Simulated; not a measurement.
# Ba2BiZnO6, PBE: a self-consistent calculation at fixed positions

Program: an electronic-structure code (development build), plane waves with its own PAW datasets. The cell is a known structure type with other elements put in, then strained and with its atoms displaced. It was generated, and needn't be a real material.

## Input

Lengths are in Å, energies in eV and positions fractional. Keys for the starting density, mixing and convergence are left out.

```yaml
crystal:
  lattice:
    - [-0.192721, 4.072393, 4.182086]
    - [4.047561, -0.072929, 4.062294]
    - [4.107256, 4.012296, -0.132624]
  atoms:
    - { symbol: Ba, position: [0.238378, 0.25684, 0.290912] }
    - { symbol: Ba, position: [0.728057, 0.722241, 0.727086] }
    - { symbol: Bi, position: [0.987253, 0.975087, 0.034941] }
    - { symbol: Zn, position: [0.520355, 0.461673, 0.523139] }
    - { symbol: O, position: [0.751106, 0.240023, 0.232693] }
    - { symbol: O, position: [0.242078, 0.841931, 0.182007] }
    - { symbol: O, position: [0.209442, 0.752406, 0.776311] }
    - { symbol: O, position: [0.74325, 0.223591, 0.779978] }
    - { symbol: O, position: [0.257198, 0.245849, 0.761018] }
    - { symbol: O, position: [0.787943, 0.740976, 0.232093] }
kpoints:
  mp_grid: { grid: [4, 4, 4], shift: [0.0, 0.5, 0.5] }
magnetization:
  spin_polarized: false
scf:
  occupations: { method: gaussian, width: 0.062 }
  lower_state_search: "off"
hamiltonian:
  pseudopotentials: { kind: paw }
  xc: pbe
basis:
  ecutwfc: 420
```

## Result

- Free energy: -31016.4077 eV per cell, -3101.6408 eV per atom (its zero depends on the PAW datasets)
- Energy extrapolated to zero smearing: -31016.3950 eV per cell
- Valence electrons: 83
- k-points at the start of the run: 32
- Spin: not polarised

Electrons near each atom are the smooth valence density's integral over a sphere (radii in Å: Ba 1.40, Bi 1.40, Zn 1.40, O 0.95). The spheres may overlap, only waves up to 11 Å⁻¹ are summed, and the values aren't ionic charges.

| Atom | Electrons |
|---|---|
| Ba 1 | 7.40 |
| Ba 2 | 7.41 |
| Bi 3 | 14.53 |
| Zn 4 | 11.38 |
| O 5 | 5.73 |
| O 6 | 5.91 |
| O 7 | 5.64 |
| O 8 | 5.69 |
| O 9 | 5.58 |
| O 10 | 5.83 |

Long-wave Fourier components of the smooth valence density, as its integral over the cell times exp(-iG·r), in electrons:

| h k l | d, Å | Re | Im |
|---|---|---|---|
| 1 0 0 | 4.928 | 3.22 | 2.20 |
| 0 0 1 | 4.833 | 4.16 | -0.43 |
| 0 1 0 | 4.747 | 3.91 | -1.59 |
| 1 1 1 | 4.635 | 4.63 | 1.09 |
| 1 1 0 | 4.183 | 18.4 | 2.66 |
| 0 1 1 | 4.166 | 19.8 | -0.01 |
| 1 0 1 | 4.077 | 19.7 | -6.38 |
| 1 0 -1 | 3.045 | 13.9 | 3.10 |
| 1 -1 0 | 2.962 | 13.9 | -7.93 |
| 0 1 -1 | 2.926 | 14.5 | 9.22 |
| 2 1 1 | 2.913 | 12.5 | 4.80 |
| 1 1 2 | 2.868 | 12.2 | -4.58 |
| 1 2 1 | 2.867 | 11.1 | 1.09 |
| 1 -1 -1 | 2.573 | -2.66 | 1.95 |

This state isn't known to be the ground state.
